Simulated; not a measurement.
# PdI, B3LYP: a self-consistent calculation at fixed positions

Program: an electronic-structure code (development build), plane waves with its own PAW datasets. The cell is a known structure type with other elements put in, at an estimated volume. It was generated, and needn't be a real material.

## Input

Lengths are in Å, energies in eV and positions fractional. Keys for the starting density, mixing and convergence are left out.

```yaml
crystal:
  lattice:
    - [0.0, 4.18125543, 0.0]
    - [4.18125543, 0.0, 0.0]
    - [2.09062821, 2.09062821, -3.39013171]
  atoms:
    - { symbol: Pd, position: [0.0, 0.0, 0.0] }
    - { symbol: I, position: [0.5, 0.5, 0.0] }
kpoints:
  mp_grid: { grid: [3, 3, 3], shift: [0, 0, 0] }
magnetization:
  spin_polarized: false
scf:
  occupations: { method: fermi_dirac }
hamiltonian:
  pseudopotentials: { kind: paw }
  xc: b3lyp
basis:
  ecutwfc: 420
```

## Result

The hybrid ran on the mesh above. Its free energy and density were then corrected to a 5×5×5 mesh, by adding the change that a BLYP run showed between the two meshes.

- Free energy: -14513.6112 eV per cell, -7256.8056 eV per atom (its zero depends on the PAW datasets)
- Valence electrons: 35
- k-points at the start of the run: 6
- Spin: not polarised

Electrons near each atom are the smooth valence density's integral over a sphere (radii in Å: Pd 1.40, I 1.40). The spheres may overlap, only waves up to 11 Å⁻¹ are summed, and the values aren't ionic charges.

| Atom | Electrons |
|---|---|
| Pd 1 | 17.01 |
| I 2 | 15.02 |

Long-wave Fourier components of the smooth valence density, as its integral over the cell times exp(-iG·r), in electrons:

| h k l | d, Å | Re | Im |
|---|---|---|---|
| 0 1 0 | 3.559 | 1.63 | 0.00 |
| 0 1 1 | 3.559 | 1.63 | 0.00 |
| 1 0 0 | 3.559 | 1.63 | 0.00 |
| 1 0 1 | 3.559 | 1.63 | 0.00 |
| 0 0 1 | 3.390 | 23.8 | 0.00 |
| 1 1 1 | 2.957 | 21.5 | 0.00 |
| 1 -1 0 | 2.957 | 21.5 | 0.00 |
| 1 1 2 | 2.228 | 16.1 | 0.00 |
| 1 -1 1 | 2.228 | 16.1 | 0.00 |
| 1 -1 -1 | 2.228 | 16.1 | 0.00 |
| 1 1 0 | 2.228 | 16.1 | 0.00 |
| 0 2 1 | 2.091 | 14.9 | 0.00 |
| 2 0 1 | 2.091 | 14.9 | 0.00 |
| 0 1 2 | 1.988 | 1.01 | 0.00 |

This state isn't known to be the ground state.
